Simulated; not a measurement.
# NiPt3Cl, PBEsol with spin-orbit coupling: a self-consistent calculation at fixed positions

Program: an electronic-structure code (development build), plane waves with its own PAW datasets. The cell is a known structure type with other elements put in, then strained and with its atoms displaced. It was generated, and needn't be a real material.

## Input

Lengths are in Å, energies in eV and positions fractional. Keys for the starting density, mixing and convergence are left out.

```yaml
crystal:
  lattice:
    - [4.304772, 0.050875, 0.064698]
    - [0.050875, 4.40062, -0.023821]
    - [0.064698, -0.023821, 4.315109]
  atoms:
    - { symbol: Ni, position: [0.979959, 0.015378, 0.976178], spin: 2, spin_axis: [0.01499, -0.00552, 0.99987] }
    - { symbol: Pt, position: [0.961226, 0.528298, 0.544146] }
    - { symbol: Pt, position: [0.439006, 0.038972, 0.489973] }
    - { symbol: Pt, position: [0.503741, 0.513549, 0.02436] }
    - { symbol: Cl, position: [0.430137, 0.493752, 0.512835] }
kpoints:
  mp_grid: { grid: [4, 4, 4], shift: [0.5, 0.5, 0.0] }
magnetization:
  noncollinear: true
  spin_orbit: true
scf:
  occupations: { method: fermi_dirac }
hamiltonian:
  pseudopotentials: { kind: paw_fr }
  xc: pbesol
basis:
  ecutwfc: 420
```

## Result

- Free energy: -44112.4747 eV per cell, -8822.4949 eV per atom (its zero depends on the PAW datasets)
- Energy extrapolated to zero smearing: -44112.3977 eV per cell
- Valence electrons: 79
- k-points at the start of the run: 64
- Spin: spinor wavefunctions
- Total spin moment of the cell: about (-0.5, 0.3, 0.1) μB

Electrons near each atom are the smooth valence density's integral over a sphere (radii in Å: Ni 1.38, Pt 1.40, Cl 1.28). The spheres may overlap, only waves up to 11 Å⁻¹ are summed, and the values aren't ionic charges. The spin moments are the program's own, under a smooth weight round each atom that overlaps its neighbours', so an atom can show some of a neighbour's spin and they needn't add up to the total.

| Atom | Electrons | Spin moment (x, y, z), μB |
|---|---|---|
| Ni 1 | 17.06 | -0.43, 0.26, 0.06 |
| Pt 2 | 17.34 | -0.01, 0.01, 0.00 |
| Pt 3 | 17.31 | -0.01, 0.01, 0.00 |
| Pt 4 | 17.22 | -0.01, 0.00, 0.00 |
| Cl 5 | 7.86 | 0.00, 0.00, 0.00 |

Long-wave Fourier components of the smooth valence density, as its integral over the cell times exp(-iG·r), in electrons:

| h k l | d, Å | Re | Im |
|---|---|---|---|
| 0 1 0 | 4.399 | -3.43 | -1.45 |
| 0 0 1 | 4.313 | -2.86 | 3.52 |
| 1 0 0 | 4.302 | -2.15 | -1.60 |
| 1 1 0 | 3.113 | 5.69 | -1.41 |
| 0 1 -1 | 3.098 | 6.09 | 0.82 |
| 1 0 1 | 3.093 | 4.39 | 12.2 |
| 0 1 1 | 3.062 | 5.38 | 0.42 |
| 1 -1 0 | 3.040 | 8.45 | -5.97 |
| 1 0 -1 | 3.001 | 6.51 | -2.06 |
| 1 1 1 | 2.541 | 36.3 | -1.31 |
| 1 -1 1 | 2.520 | 33.8 | 9.88 |
| 1 1 -1 | 2.508 | 36.3 | 1.20 |
| 1 -1 -1 | 2.451 | 32.4 | 11.9 |
| 0 2 0 | 2.200 | 33.9 | -9.46 |

This state isn't known to be the ground state.
